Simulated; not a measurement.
# Er2Pt2, PBE: a self-consistent calculation at fixed positions

Program: an electronic-structure code (development build), plane waves with its own PAW datasets. The cell is a known structure type with other elements put in, then strained and with its atoms displaced. It was generated, and needn't be a real material.

## Input

Lengths are in Å, energies in eV and positions fractional. Keys for the starting density, mixing and convergence are left out.

```yaml
crystal:
  lattice:
    - [3.723983, -0.006039, 0.020448]
    - [1.870447, -5.17857, -0.000312]
    - [-0.024148, -0.008888, -4.366303]
  atoms:
    - { symbol: Er, position: [0.16691, 0.687306, 0.716356], spin: 3.0 }
    - { symbol: Er, position: [0.826216, 0.2913, 0.241902], spin: -3.0 }
    - { symbol: Pt, position: [0.404345, 0.153206, 0.767763] }
    - { symbol: Pt, position: [0.643737, 0.787119, 0.246286] }
kpoints:
  mp_grid: { grid: [5, 4, 4], shift: [0.0, 0.0, 0.0] }
magnetization:
  spin_polarized: true
scf:
  occupations: { method: gaussian, width: 0.2535 }
hamiltonian:
  pseudopotentials: { kind: paw }
  xc: pbe
basis:
  ecutwfc: 420
```

## Result

- Free energy: -49224.6791 eV per cell, -12306.1698 eV per atom (its zero depends on the PAW datasets)
- Energy extrapolated to zero smearing: -49224.5622 eV per cell
- Valence electrons: 80
- k-points at the start of the run: 42
- Spin: collinear
- Total spin moment of the cell: about 0.0 μB

Electrons near each atom are the smooth valence density's integral over a sphere (radii in Å: Er 1.40, Pt 1.40). The spheres may overlap, only waves up to 11 Å⁻¹ are summed, and the values aren't ionic charges. The spin moments are the program's own, from other spheres that don't overlap.

| Atom | Electrons | Spin moment, μB |
|---|---|---|
| Er 1 | 20.06 | 2.62 |
| Er 2 | 20.09 | -2.62 |
| Pt 3 | 17.07 | 0.00 |
| Pt 4 | 17.14 | 0.00 |

Long-wave Fourier components of the smooth valence density, as its integral over the cell times exp(-iG·r), in electrons:

| h k l | d, Å | Re | Im |
|---|---|---|---|
| 0 1 0 | 5.176 | 0.13 | 1.48 |
| 0 0 1 | 4.366 | -0.90 | -0.45 |
| 1 1 0 | 3.508 | -1.42 | 1.08 |
| 1 0 0 | 3.500 | -2.58 | 3.05 |
| 0 1 1 | 3.344 | -5.58 | -2.40 |
| 0 1 -1 | 3.330 | 9.31 | -6.80 |
| 1 0 -1 | 2.747 | -39.2 | 4.27 |
| 1 1 -1 | 2.747 | 25.0 | -0.26 |
| 1 1 1 | 2.723 | -29.7 | -4.57 |
| 1 0 1 | 2.716 | 34.6 | 1.00 |
| 0 2 0 | 2.588 | -32.2 | -7.39 |
| 1 2 0 | 2.535 | -23.4 | -3.70 |
| 1 -1 0 | 2.527 | -19.5 | -0.85 |
| 0 2 1 | 2.230 | 24.7 | 7.42 |

This state isn't known to be the ground state. An open f shell has many self-consistent states, and a run often ends in a higher one.
